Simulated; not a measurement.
# F4Cs2Cu, r2SCAN with spin-orbit coupling: a self-consistent calculation at fixed positions

Program: an electronic-structure code (development build), plane waves with its own PAW datasets. The cell is a known structure type with other elements put in, then strained and with its atoms displaced. It was generated, and needn't be a real material.

## Input

Lengths are in Å, energies in eV and positions fractional. Keys for the starting density, mixing and convergence are left out.

```yaml
crystal:
  lattice:
    - [-0.067601, 4.55711, -0.006856]
    - [4.530979, -0.067601, 0.005715]
    - [2.222836, 2.255374, -7.104333]
  atoms:
    - { symbol: F, position: [0.149219, 0.160671, 0.713201] }
    - { symbol: F, position: [0.869959, 0.80076, 0.315186] }
    - { symbol: Cs, position: [0.345104, 0.332821, 0.314888] }
    - { symbol: Cs, position: [0.649912, 0.671531, 0.706543] }
    - { symbol: F, position: [0.45745, 0.038071, 0.973946] }
    - { symbol: F, position: [0.992533, 0.458493, 0.002818] }
    - { symbol: Cu, position: [0.011707, 0.006914, 0.98006], spin: 1, spin_axis: [-0.98941, -0.06699, 0.12879] }
kpoints:
  mp_grid: { grid: [4, 4, 3], shift: [0.0, 0.0, 0.0] }
magnetization:
  noncollinear: true
  spin_orbit: true
scf:
  occupations: { method: methfessel_paxton, width: 0.1515 }
hamiltonian:
  pseudopotentials: { kind: paw_fr }
  xc: r2scan
basis:
  ecutwfc: 500
```

## Result

- Free energy: -21219.5358 eV per cell, -3031.3623 eV per atom (its zero depends on the PAW datasets)
- Energy extrapolated to zero smearing: -21219.5360 eV per cell
- Valence electrons: 65
- k-points at the start of the run: 48
- Spin: spinor wavefunctions
- Total spin moment of the cell: about (-1.0, -0.1, 0.1) μB

Electrons near each atom are the smooth valence density's integral over a sphere (radii in Å: F 0.96, Cs 1.40, Cu 1.40). The spheres may overlap, only waves up to 11 Å⁻¹ are summed, and the values aren't ionic charges. The spin moments are the program's own, under a smooth weight round each atom that overlaps its neighbours', so an atom can show some of a neighbour's spin and they needn't add up to the total.

| Atom | Electrons | Spin moment (x, y, z), μB |
|---|---|---|
| F 1 | 6.71 | -0.13, -0.01, 0.02 |
| F 2 | 6.67 | -0.06, 0.00, 0.01 |
| Cs 3 | 6.68 | 0.00, 0.00, 0.00 |
| Cs 4 | 6.70 | 0.00, 0.00, 0.00 |
| F 5 | 6.70 | -0.07, -0.01, 0.01 |
| F 6 | 6.68 | -0.05, 0.00, 0.01 |
| Cu 7 | 18.19 | -0.74, -0.05, 0.10 |

Long-wave Fourier components of the smooth valence density, as its integral over the cell times exp(-iG·r), in electrons:

| h k l | d, Å | Re | Im |
|---|---|---|---|
| 0 0 1 | 7.104 | 22.2 | 3.87 |
| 1 0 1 | 4.342 | 17.5 | -2.42 |
| 1 0 0 | 4.334 | 18.7 | -3.12 |
| 0 1 0 | 4.319 | 16.6 | -3.10 |
| 0 1 1 | 4.312 | 18.8 | 0.10 |
| 0 0 2 | 3.552 | 10.8 | 8.12 |
| 1 0 2 | 3.288 | 11.4 | 1.29 |
| 1 0 -1 | 3.278 | 10.6 | -2.93 |
| 0 1 -1 | 3.277 | 10.1 | -8.43 |
| 0 1 2 | 3.269 | 10.9 | 1.88 |
| 1 -1 0 | 3.261 | 22.1 | -3.86 |
| 1 1 1 | 3.165 | 21.6 | -3.37 |
| 1 -1 1 | 2.968 | -3.86 | 0.89 |
| 1 -1 -1 | 2.959 | 1.37 | -3.05 |

This state isn't known to be the ground state.
